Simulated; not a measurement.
# Si2Cu2Lu2, PBEsol: a self-consistent calculation at fixed positions

Program: an electronic-structure code (development build), plane waves with its own PAW datasets. The cell is strained, with displaced atoms. It was generated, and needn't be a real material.

## Input

Lengths are in Å, energies in eV and positions fractional. Keys for the starting density, mixing and convergence are left out.

```yaml
crystal:
  lattice:
    - [2.027926, 3.516304, -0.019395]
    - [-2.05097, 3.529609, -0.022454]
    - [0.005213, -0.041186, 6.984746]
  atoms:
    - { symbol: Si, position: [0.327463, 0.326171, 0.751347] }
    - { symbol: Si, position: [0.660621, 0.660542, 0.224637] }
    - { symbol: Cu, position: [0.405446, 0.344549, 0.246394] }
    - { symbol: Cu, position: [0.669166, 0.689643, 0.739877] }
    - { symbol: Lu, position: [0.960947, 0.008552, 0.994253] }
    - { symbol: Lu, position: [0.992673, 0.987185, 0.516952] }
kpoints:
  mp_grid: { grid: [5, 5, 3], shift: [0.0, 0.0, 0.5] }
magnetization:
  spin_polarized: false
scf:
  occupations: { method: fermi_dirac }
  lower_state_search: "off"
hamiltonian:
  pseudopotentials: { kind: paw }
  xc: pbesol
basis:
  ecutwfc: 420
```

## Result

- Free energy: -43646.5714 eV per cell, -7274.4286 eV per atom (its zero depends on the PAW datasets)
- Energy extrapolated to zero smearing: -43646.5344 eV per cell
- Valence electrons: 96
- k-points at the start of the run: 38
- Spin: not polarised

Electrons near each atom are the smooth valence density's integral over a sphere (radii in Å: Si 1.40, Cu 1.40, Lu 1.40). The spheres may overlap, only waves up to 11 Å⁻¹ are summed, and the values aren't ionic charges.

| Atom | Electrons |
|---|---|
| Si 1 | 3.65 |
| Si 2 | 3.81 |
| Cu 3 | 19.02 |
| Cu 4 | 19.01 |
| Lu 5 | 23.05 |
| Lu 6 | 22.96 |

Long-wave Fourier components of the smooth valence density, as the integral over the cell of the density times exp(-iG·r), in electrons:

| h k l | d, Å | Re | Im |
|---|---|---|---|
| 0 0 1 | 6.984 | -0.07 | 3.27 |
| 0 1 0 | 3.540 | 21.3 | 1.99 |
| 1 1 0 | 3.523 | 25.5 | 9.34 |
| 1 0 0 | 3.520 | 14.7 | 10.3 |
| 0 0 2 | 3.492 | 2.86 | -5.80 |
| 0 1 -1 | 3.167 | 24.3 | -8.83 |
| 1 1 -1 | 3.160 | -23.4 | 9.19 |
| 1 0 -1 | 3.149 | 19.0 | -5.05 |
| 0 1 1 | 3.148 | -23.9 | 2.10 |
| 1 0 1 | 3.138 | -19.6 | 10.3 |
| 1 1 1 | 3.130 | 24.2 | -5.08 |
| 0 1 -2 | 2.495 | 41.1 | 0.23 |
| 1 1 -2 | 2.495 | 39.0 | 2.68 |
| 1 0 -2 | 2.485 | 46.0 | 1.06 |

This state isn't known to be the ground state.
